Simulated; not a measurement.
# Sn2Ba2Zn2, a composed functional: a self-consistent calculation at fixed positions

Program: an electronic-structure code (development build), plane waves with its own PAW datasets. The cell matches entry 1527804 of the Crystallography Open Database, at 0.964 times its volume per atom.

## Input

Lengths are in Å, energies in eV and positions fractional. Keys for the starting density, mixing and convergence are left out.

```yaml
crystal:
  lattice:
    - [4.64117477, 0.0, 0.0]
    - [-2.32058738, 4.01937192, 0.0]
    - [0.0, 0.0, 9.72187342]
  atoms:
    - { symbol: Sn, position: [0.3333, 0.6667, 0.25] }
    - { symbol: Sn, position: [0.6666, 0.3333, 0.75] }
    - { symbol: Ba, position: [0.0, 0.0, 0.0] }
    - { symbol: Ba, position: [0.0, 0.0, 0.5] }
    - { symbol: Zn, position: [0.3333, 0.6667, 0.75] }
    - { symbol: Zn, position: [0.6666, 0.3333, 0.25] }
kpoints:
  mp_grid: { grid: [5, 5, 2], shift: [0.0, 0.0, 0.5] }
magnetization:
  spin_polarized: false
scf:
  occupations: { method: fermi_dirac }
  lower_state_search: "off"
hamiltonian:
  pseudopotentials: { kind: paw }
  xc:
    exchange: { pbe: { weight: 1.0, kappa: 0.953, mu: 0.2363 } }
    correlation: pbesol
basis:
  ecutwfc: 420
```

## Result

- Free energy: -30732.2597 eV per cell, -5122.0433 eV per atom (its zero depends on the PAW datasets)
- Energy extrapolated to zero smearing: -30732.2265 eV per cell
- Valence electrons: 72
- k-points at the start of the run: 9
- Spin: not polarised

Electrons near each atom are the smooth valence density's integral over a sphere (radii in Å: Sn 1.40, Ba 1.40, Zn 1.40). The spheres may overlap, only waves up to 11 Å⁻¹ are summed, and the values aren't ionic charges.

| Atom | Electrons |
|---|---|
| Sn 1 | 12.40 |
| Sn 2 | 12.40 |
| Ba 3 | 7.37 |
| Ba 4 | 7.37 |
| Zn 5 | 11.24 |
| Zn 6 | 11.24 |

Long-wave Fourier components of the smooth valence density, as the integral over the cell of the density times exp(-iG·r), in electrons:

| h k l | d, Å | Re | Im |
|---|---|---|---|
| 0 0 2 | 4.861 | -30.4 | 0.00 |
| 1 0 0 | 4.019 | -9.43 | -0.01 |
| 1 -1 0 | 4.019 | -9.43 | -0.01 |
| 0 1 0 | 4.019 | -9.42 | 0.00 |
| 1 -1 1 | 3.714 | 0.57 | 0.00 |
| 1 -1 -1 | 3.714 | -0.57 | 0.00 |
| 1 0 1 | 3.714 | -0.57 | 0.00 |
| 1 0 -1 | 3.714 | 0.57 | 0.00 |
| 0 1 1 | 3.714 | 0.57 | 0.00 |
| 0 1 -1 | 3.714 | -0.57 | 0.00 |
| 1 0 2 | 3.098 | 24.2 | 0.01 |
| 1 0 -2 | 3.098 | 24.2 | 0.01 |
| 1 -1 2 | 3.098 | 24.2 | 0.01 |
| 1 -1 -2 | 3.098 | 24.2 | 0.01 |

This state isn't known to be the ground state.
